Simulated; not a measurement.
# Ir2YFe3O7, PBE +U: a self-consistent calculation at fixed positions

Program: an electronic-structure code (development build), plane waves with its own PAW datasets. The cell is a known structure type with other elements put in, at an estimated volume. It was generated, and needn't be a real material.

## Input

Lengths are in Å, energies in eV and positions fractional. Keys for the starting density, mixing and convergence are left out.

```yaml
crystal:
  lattice:
    - [3.40438518, 0.0, 0.0]
    - [0.0, 3.46537551, 0.0]
    - [0.0, 0.0, 10.38558967]
  atoms:
    - { symbol: Ir, position: [0.5, 0.5, 0.183], spin: 1.0 }
    - { symbol: Ir, position: [0.5, 0.5, 0.817], spin: 1.0 }
    - { symbol: "Y", position: [0.5, 0.5, 0.5] }
    - { symbol: Fe, position: [0.0, 0.0, 0.0], spin: 4.0 }
    - { symbol: Fe, position: [0.0, 0.0, 0.3543], spin: -4.0 }
    - { symbol: Fe, position: [0.0, 0.0, 0.6457], spin: -4.0 }
    - { symbol: O, position: [0.0, 0.0, 0.1592] }
    - { symbol: O, position: [0.0, 0.0, 0.8408] }
    - { symbol: O, position: [0.5, 0.0, 0.3764] }
    - { symbol: O, position: [0.5, 0.0, 0.6236] }
    - { symbol: O, position: [0.0, 0.5, 0.3773] }
    - { symbol: O, position: [0.0, 0.5, 0.6227] }
    - { symbol: O, position: [0.0, 0.5, 0.0] }
kpoints:
  mp_grid: { grid: [5, 5, 2], shift: [0.5, 0.0, 0.5] }
magnetization:
  spin_polarized: true
scf:
  occupations: { method: fermi_dirac }
hamiltonian:
  pseudopotentials: { kind: paw }
  xc: pbe
  hubbard:
    projectors: all-electron-ortho-atomic
    sites: [{ species: Fe, l: d, u_eff: 6.0 }]
basis:
  ecutwfc: 420
```

## Result

- Free energy: -45105.6224 eV per cell, -3469.6633 eV per atom (its zero depends on the PAW datasets)
- Energy extrapolated to zero smearing: -45105.5073 eV per cell
- Valence electrons: 135
- k-points at the start of the run: 25 (the crystal's symmetry wasn't imposed)
- Spin: collinear
- Total spin moment of the cell: about -2.7 μB

Electrons near each atom are the smooth valence density's integral over a sphere (radii in Å: Ir 1.40, Y 1.40, Fe 1.40, O 0.95). The spheres may overlap, only waves up to 11 Å⁻¹ are summed, and the values aren't ionic charges. The spin moments are the program's own, from other spheres that don't overlap.

| Atom | Electrons | Spin moment, μB |
|---|---|---|
| Ir 1 | 15.56 | 1.05 |
| Ir 2 | 15.54 | -1.27 |
| Y 3 | 9.96 | 0.00 |
| Fe 4 | 18.50 | 2.34 |
| Fe 5 | 18.30 | -2.44 |
| Fe 6 | 18.40 | -1.83 |
| O 7 | 5.79 | -0.01 |
| O 8 | 5.79 | -0.12 |
| O 9 | 6.06 | -0.06 |
| O 10 | 6.06 | -0.04 |
| O 11 | 6.02 | 0.08 |
| O 12 | 6.02 | -0.09 |
| O 13 | 5.81 | 0.03 |

Long-wave Fourier components of the smooth valence density, as its integral over the cell times exp(-iG·r), in electrons:

| h k l | d, Å | Re | Im |
|---|---|---|---|
| 0 0 1 | 10.386 | -4.97 | 0.02 |
| 0 0 2 | 5.193 | -2.09 | -0.10 |
| 0 1 0 | 3.465 | 12.6 | 0.00 |
| 0 0 3 | 3.462 | 15.4 | 0.10 |
| 1 0 0 | 3.404 | 21.9 | 0.00 |
| 0 1 1 | 3.287 | -5.10 | 0.07 |
| 0 1 -1 | 3.287 | -5.10 | -0.07 |
| 1 0 1 | 3.235 | 3.94 | 0.00 |
| 1 0 -1 | 3.235 | 3.94 | 0.00 |
| 0 1 2 | 2.882 | 5.00 | -0.09 |
| 0 1 -2 | 2.882 | 5.00 | 0.09 |
| 1 0 2 | 2.847 | 13.6 | 0.00 |
| 1 0 -2 | 2.847 | 13.6 | 0.00 |
| 0 0 4 | 2.596 | -22.5 | 0.00 |

This state isn't known to be the ground state.
